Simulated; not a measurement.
# Ag4In2La2, a composed functional: a self-consistent calculation at fixed positions

Program: an electronic-structure code (development build), plane waves with its own PAW datasets. The cell is disordered. It was generated, and needn't be a real material.

## Input

Lengths are in Å, energies in eV and positions fractional. Keys for the starting density, mixing and convergence are left out.

```yaml
crystal:
  lattice:
    - [5.916715, 0.750946, 0.028571]
    - [-0.516108, 5.770682, -0.740978]
    - [-1.039948, -0.442171, 5.821774]
  atoms:
    - { symbol: Ag, position: [0.395986, 0.041698, 0.135198] }
    - { symbol: Ag, position: [0.614866, 0.511149, 0.278841] }
    - { symbol: Ag, position: [0.157436, 0.223751, 0.765261] }
    - { symbol: Ag, position: [0.709117, 0.056158, 0.742344] }
    - { symbol: In, position: [0.837183, 0.581155, 0.750271] }
    - { symbol: In, position: [0.056001, 0.437167, 0.185914] }
    - { symbol: La, position: [0.918817, 0.959521, 0.279582] }
    - { symbol: La, position: [0.318103, 0.691765, 0.661575] }
kpoints:
  mp_grid: { grid: [3, 3, 3], shift: [0.5, 0.0, 0.5] }
magnetization:
  spin_polarized: false
scf:
  occupations: { method: gaussian, width: 0.0112 }
  lower_state_search: "off"
hamiltonian:
  pseudopotentials: { kind: paw }
  xc:
    exchange: { pbe: { weight: 1.0, kappa: 0.616, mu: 0.2386 } }
    correlation: pbesol
basis:
  ecutwfc: 420
```

## Result

- Free energy: -54216.7200 eV per cell, -6777.0900 eV per atom (its zero depends on the PAW datasets)
- Energy extrapolated to zero smearing: -54216.7196 eV per cell
- Valence electrons: 124
- k-points at the start of the run: 14
- Spin: not polarised

Electrons near each atom are the smooth valence density's integral over a sphere (radii in Å: Ag 1.40, In 1.40, La 1.40). The spheres may overlap, only waves up to 11 Å⁻¹ are summed, and the values aren't ionic charges.

| Atom | Electrons |
|---|---|
| Ag 1 | 18.04 |
| Ag 2 | 18.04 |
| Ag 3 | 18.17 |
| Ag 4 | 18.03 |
| In 5 | 11.60 |
| In 6 | 11.63 |
| La 7 | 8.25 |
| La 8 | 8.28 |

Long-wave Fourier components of the smooth valence density, as the integral over the cell of the density times exp(-iG·r), in electrons:

| h k l | d, Å | Re | Im |
|---|---|---|---|
| 1 0 0 | 5.868 | -1.35 | 5.33 |
| 0 1 0 | 5.743 | 3.21 | -14.9 |
| 0 0 1 | 5.740 | 7.46 | 4.18 |
| 1 0 -1 | 4.518 | 1.38 | -22.9 |
| 0 1 -1 | 4.481 | 2.02 | -21.8 |
| 1 1 0 | 4.112 | -20.3 | -13.0 |
| 1 -1 0 | 4.097 | 2.26 | 0.18 |
| 1 1 -1 | 3.829 | -8.23 | 3.87 |
| 1 0 1 | 3.786 | -3.89 | 5.42 |
| 0 1 1 | 3.739 | 15.1 | 4.59 |
| 1 -1 1 | 3.344 | -28.4 | -7.25 |
| 1 -1 -1 | 3.326 | 13.6 | -3.69 |
| 1 1 1 | 3.005 | -25.9 | -10.6 |
| 2 0 0 | 2.934 | -9.06 | -10.0 |

This state isn't known to be the ground state.
